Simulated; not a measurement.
# VSnB2O6, a composed functional: a self-consistent calculation at fixed positions

Program: an electronic-structure code (development build), plane waves with its own PAW datasets. The cell is a known structure type with other elements put in, at an estimated volume. It was generated, and needn't be a real material.

## Input

Lengths are in Å, energies in eV and positions fractional. Keys for the starting density, mixing and convergence are left out.

```yaml
crystal:
  lattice:
    - [4.83667145, 0.0, 0.0]
    - [-2.41833573, 4.1886826, 0.0]
    - [0.0, -2.79245136, 5.18669978]
  atoms:
    - { symbol: V, position: [0.0, 0.0, 0.0] }
    - { symbol: Sn, position: [0.5, 0.0, 0.5] }
    - { symbol: B, position: [0.2444, 0.4888, 0.7332] }
    - { symbol: B, position: [0.7556, 0.5112, 0.2668] }
    - { symbol: O, position: [0.5253, 0.4751, 0.7359] }
    - { symbol: O, position: [0.2608, 0.7861, 0.7359] }
    - { symbol: O, position: [0.9498, 0.2106, 0.7359] }
    - { symbol: O, position: [0.4747, 0.5249, 0.2641] }
    - { symbol: O, position: [0.7392, 0.2139, 0.2641] }
    - { symbol: O, position: [0.0502, 0.7894, 0.2641] }
kpoints:
  mp_grid: { grid: [5, 5, 4], shift: [0.0, 0.0, 0.0] }
magnetization:
  spin_polarized: false
scf:
  occupations: { method: gaussian, width: 0.0288 }
  lower_state_search: "off"
hamiltonian:
  pseudopotentials: { kind: paw }
  xc: { exchange: { pbe: 0.38, slater: 0.62 }, correlation: pbe }
basis:
  ecutwfc: 420
```

## Result

- Free energy: -12397.0734 eV per cell, -1239.7073 eV per atom (its zero depends on the PAW datasets)
- Energy extrapolated to zero smearing: -12397.0703 eV per cell
- Valence electrons: 69
- k-points at the start of the run: 51
- Spin: not polarised

Electrons near each atom are the smooth valence density's integral over a sphere (radii in Å: V 1.40, Sn 1.40, B 1.15, O 0.95). The spheres may overlap, only waves up to 11 Å⁻¹ are summed, and the values aren't ionic charges.

| Atom | Electrons |
|---|---|
| V 1 | 11.83 |
| Sn 2 | 12.66 |
| B 3 | 5.10 |
| B 4 | 5.10 |
| O 5 | 5.82 |
| O 6 | 5.82 |
| O 7 | 5.82 |
| O 8 | 5.82 |
| O 9 | 5.82 |
| O 10 | 5.82 |

Long-wave Fourier components of the smooth valence density, as its integral over the cell times exp(-iG·r), in electrons:

| h k l | d, Å | Re | Im |
|---|---|---|---|
| 0 0 1 | 5.187 | -3.62 | 0.00 |
| 1 0 0 | 4.045 | -0.99 | 0.00 |
| 0 1 -1 | 4.045 | -0.99 | 0.00 |
| 1 -1 0 | 4.045 | -0.99 | 0.00 |
| 0 1 0 | 3.688 | 10.5 | 0.00 |
| 1 0 -1 | 3.688 | 10.5 | 0.00 |
| 1 -1 1 | 3.688 | 10.5 | 0.00 |
| 0 1 -2 | 2.850 | 22.4 | 0.00 |
| 1 0 1 | 2.850 | 22.4 | 0.00 |
| 1 -1 -1 | 2.850 | 22.4 | 0.00 |
| 0 0 2 | 2.593 | -10.9 | 0.00 |
| 1 0 -2 | 2.498 | 2.23 | 0.00 |
| 0 1 1 | 2.498 | 2.23 | 0.00 |
| 1 -1 2 | 2.498 | 2.23 | 0.00 |

This state isn't known to be the ground state.
